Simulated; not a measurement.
# Ag3SbS3, PBE: a self-consistent calculation at fixed positions

Program: an electronic-structure code (development build), plane waves with its own PAW datasets. The cell is a known structure type with other elements put in, then strained and with its atoms displaced. It was generated, and needn't be a real material.

## Input

Lengths are in Å, energies in eV and positions fractional. Keys for the starting density, mixing and convergence are left out.

```yaml
crystal:
  lattice:
    - [5.892336, -0.017484, -0.015286]
    - [-1.628109, 5.600139, 0.034393]
    - [-1.618584, -2.0732, 5.208999]
  atoms:
    - { symbol: Ag, position: [0.018319, 0.968273, 0.608204] }
    - { symbol: Ag, position: [0.633607, 0.99774, 0.032688] }
    - { symbol: Ag, position: [0.008734, 0.647488, 0.002106] }
    - { symbol: Sb, position: [0.450351, 0.481588, 0.468911] }
    - { symbol: S, position: [0.459707, 0.455262, 0.055622] }
    - { symbol: S, position: [0.079881, 0.424472, 0.411867] }
    - { symbol: S, position: [0.478657, 0.077824, 0.427688] }
kpoints:
  mp_grid: { grid: [4, 4, 4], shift: [0.5, 0.0, 0.0] }
magnetization:
  spin_polarized: false
scf:
  occupations: { method: fermi_dirac }
  lower_state_search: "off"
hamiltonian:
  pseudopotentials: { kind: paw }
  xc: pbe
basis:
  ecutwfc: 420
```

## Result

- Free energy: -31959.4150 eV per cell, -4565.6307 eV per atom (its zero depends on the PAW datasets)
- Energy extrapolated to zero smearing: -31959.4111 eV per cell
- Valence electrons: 90
- k-points at the start of the run: 32
- Spin: not polarised

Electrons near each atom are the smooth valence density's integral over a sphere (radii in Å: Ag 1.40, Sb 1.40, S 1.32). The spheres may overlap, only waves up to 11 Å⁻¹ are summed, and the values aren't ionic charges.

| Atom | Electrons |
|---|---|
| Ag 1 | 17.72 |
| Ag 2 | 17.78 |
| Ag 3 | 17.73 |
| Sb 4 | 13.56 |
| S 5 | 5.22 |
| S 6 | 5.61 |
| S 7 | 5.27 |

Long-wave Fourier components of the smooth valence density, as its integral over the cell times exp(-iG·r), in electrons:

| h k l | d, Å | Re | Im |
|---|---|---|---|
| 1 0 0 | 5.231 | 5.10 | 1.68 |
| 0 0 1 | 5.216 | 4.06 | -1.66 |
| 0 1 0 | 5.208 | 6.07 | 9.59 |
| 1 -1 0 | 4.693 | 4.24 | -1.89 |
| 1 0 -1 | 4.688 | -0.38 | 1.53 |
| 0 1 -1 | 4.628 | 5.49 | 3.46 |
| 1 -1 -1 | 3.507 | -36.3 | -9.07 |
| 1 -1 1 | 3.470 | -24.9 | 9.79 |
| 1 1 -1 | 3.461 | -31.6 | 6.01 |
| 0 1 1 | 3.153 | -2.00 | 19.6 |
| 1 0 1 | 3.145 | 1.92 | 25.8 |
| 1 1 0 | 3.140 | 2.07 | 27.8 |
| 2 -1 0 | 2.806 | -6.77 | -26.2 |
| 2 0 -1 | 2.802 | -6.01 | -17.2 |

This state isn't known to be the ground state.
